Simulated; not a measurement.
# SeClO, a composed functional: a self-consistent calculation at fixed positions

Program: an electronic-structure code (development build), plane waves with its own PAW datasets. The system is an isolated atom, molecule or cluster in a periodic box.

## Input

Lengths are in Å, energies in eV and positions fractional. Keys for the starting density, mixing and convergence are left out.

```yaml
crystal:
  lattice:
    - [14.747254, 0.0, 0.0]
    - [0.0, 14.747254, 0.0]
    - [0.0, 0.0, 14.747254]
  atoms:
    - { symbol: Se, position: [0.5, 0.5, 0.5] }
    - { symbol: Cl, position: [0.5, 0.5, 0.654351058] }
    - { symbol: O, position: [0.5, 0.5, 0.38236306] }
kpoints:
  mp_grid: { grid: [1, 1, 1], shift: [0.0, 0.0, 0.0] }
magnetization:
  spin_polarized: false
scf:
  occupations: { method: fermi_dirac }
  lower_state_search: "off"
hamiltonian:
  pseudopotentials: { kind: paw }
  xc: { exchange: r2scan, correlation: pbe }
total_charge: 1
basis:
  ecutwfc: 500
```

## Result

- Free energy: -7117.0396 eV per cell, -2372.3465 eV per atom (its zero depends on the PAW datasets)
- Energy extrapolated to zero smearing: -7117.0365 eV per cell
- Valence electrons: 28
- k-points at the start of the run: 1
- Spin: not polarised

Electrons near each atom are the smooth valence density's integral over a sphere (radii in Å: Se 1.40, Cl 1.28, O 0.95). The spheres may overlap, only waves up to 11 Å⁻¹ are summed, and the values aren't ionic charges.

| Atom | Electrons |
|---|---|
| Se 1 | 15.02 |
| Cl 2 | 6.01 |
| O 3 | 5.40 |

Long-wave Fourier components of the smooth valence density, as its integral over the cell times exp(-iG·r), in electrons:

| h k l | d, Å | Re | Im |
|---|---|---|---|
| 0 0 1 | 14.747 | -23.1 | 1.46 |
| 0 1 0 | 14.747 | -27.5 | 0.00 |
| 1 0 0 | 14.747 | -27.5 | 0.00 |
| 0 1 1 | 10.428 | 22.6 | -1.37 |
| 0 1 -1 | 10.428 | 22.6 | 1.37 |
| 1 0 1 | 10.428 | 22.6 | -1.37 |
| 1 0 -1 | 10.428 | 22.6 | 1.37 |
| 1 1 0 | 10.428 | 27.0 | 0.00 |
| 1 -1 0 | 10.428 | 27.0 | 0.00 |
| 1 1 1 | 8.514 | -22.2 | 1.27 |
| 1 1 -1 | 8.514 | -22.2 | -1.27 |
| 1 -1 1 | 8.514 | -22.2 | 1.27 |
| 1 -1 -1 | 8.514 | -22.2 | -1.27 |
| 0 0 2 | 7.374 | 12.5 | -0.08 |

This state isn't known to be the ground state.
